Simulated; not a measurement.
# Sn6Ti10, RPBE +U: a self-consistent calculation at fixed positions

Program: an electronic-structure code (development build), plane waves with its own PAW datasets. The cell is a slab in vacuum. It was generated, and needn't be a real material.

## Input

Lengths are in Å, energies in eV and positions fractional. Keys for the starting density, mixing and convergence are left out.

```yaml
crystal:
  lattice:
    - [5.404157, 0.0, 0.0]
    - [0.119212, 8.258419, 0.0]
    - [0.0, 0.0, 16.279149]
  atoms:
    - { symbol: Sn, position: [0.243965, 0.046734, 0.035318] }
    - { symbol: Sn, position: [0.698968, 0.445923, 0.043761] }
    - { symbol: Sn, position: [0.275503, 0.654994, 0.221991] }
    - { symbol: Sn, position: [0.782345, 0.471205, 0.395506] }
    - { symbol: Sn, position: [0.27505, 0.09834, 0.39563] }
    - { symbol: Sn, position: [0.760377, 0.849745, 0.220544] }
    - { symbol: Ti, position: [0.020167, 0.763571, 0.375468], spin: -1.0 }
    - { symbol: Ti, position: [0.545079, 0.758895, 0.073776], spin: -1.0 }
    - { symbol: Ti, position: [0.030171, 0.752459, 0.073706], spin: -1.0 }
    - { symbol: Ti, position: [0.507176, 0.743791, 0.371084], spin: -1.0 }
    - { symbol: Ti, position: [0.293908, 0.370684, 0.322481], spin: 1.0 }
    - { symbol: Ti, position: [0.790594, 0.150593, 0.327952], spin: -1.0 }
    - { symbol: Ti, position: [0.259827, 0.049761, 0.23293], spin: 1.0 }
    - { symbol: Ti, position: [0.740576, 0.12517, 0.139305], spin: -1.0 }
    - { symbol: Ti, position: [0.259519, 0.35994, 0.123834], spin: -1.0 }
    - { symbol: Ti, position: [0.780332, 0.485784, 0.205359], spin: 1.0 }
kpoints:
  mp_grid: { grid: [4, 2, 1], shift: [0.0, 0.5, 0.0] }
magnetization:
  spin_polarized: true
scf:
  occupations: { method: fermi_dirac }
hamiltonian:
  pseudopotentials: { kind: paw }
  xc: rpbe
  hubbard:
    projectors: all-electron-ortho-atomic
    sites: [{ species: Ti, l: d, u: 6.78, j: 0.55 }]
basis:
  ecutwfc: 420
```

## Result

- Free energy: -61195.9904 eV per cell, -3824.7494 eV per atom (its zero depends on the PAW datasets)
- Energy extrapolated to zero smearing: -61195.8498 eV per cell
- Valence electrons: 204
- k-points at the start of the run: 4
- Spin: collinear

Electrons near each atom are the smooth valence density's integral over a sphere (radii in Å: Sn 1.40, Ti 1.40). The spheres may overlap, only waves up to 11 Å⁻¹ are summed, and the values aren't ionic charges. The spin moments are the program's own, from other spheres that don't overlap.

| Atom | Electrons | Spin moment, μB |
|---|---|---|
| Sn 1 | 12.28 | 0.07 |
| Sn 2 | 12.37 | 0.08 |
| Sn 3 | 12.51 | 0.04 |
| Sn 4 | 12.38 | -0.01 |
| Sn 5 | 12.46 | 0.03 |
| Sn 6 | 12.56 | 0.06 |
| Ti 7 | 10.81 | -1.95 |
| Ti 8 | 10.90 | -1.92 |
| Ti 9 | 10.87 | -1.97 |
| Ti 10 | 10.85 | -1.93 |
| Ti 11 | 10.79 | 1.73 |
| Ti 12 | 10.61 | -1.72 |
| Ti 13 | 10.82 | 1.94 |
| Ti 14 | 10.61 | -1.47 |
| Ti 15 | 10.59 | -1.59 |
| Ti 16 | 10.82 | 1.95 |

Long-wave Fourier components of the smooth valence density, as its integral over the cell times exp(-iG·r), in electrons:

| h k l | d, Å | Re | Im |
|---|---|---|---|
| 0 0 1 | 16.279 | 24.0 | -139 |
| 0 1 0 | 8.258 | -1.24 | 9.71 |
| 0 0 2 | 8.140 | -17.0 | -4.24 |
| 0 1 1 | 7.365 | 7.76 | 5.20 |
| 0 1 -1 | 7.365 | -6.04 | 2.99 |
| 0 1 2 | 5.797 | 3.86 | -0.15 |
| 0 1 -2 | 5.797 | -5.43 | -1.79 |
| 0 0 3 | 5.426 | 25.7 | -43.4 |
| 1 0 0 | 5.404 | -3.78 | -0.62 |
| 1 0 1 | 5.128 | -3.54 | 3.26 |
| 1 0 -1 | 5.128 | -4.19 | -0.09 |
| 1 1 0 | 4.552 | -2.90 | -19.4 |
| 0 1 3 | 4.535 | 3.31 | 2.37 |
| 0 1 -3 | 4.535 | 1.16 | -6.52 |

This state isn't known to be the ground state.
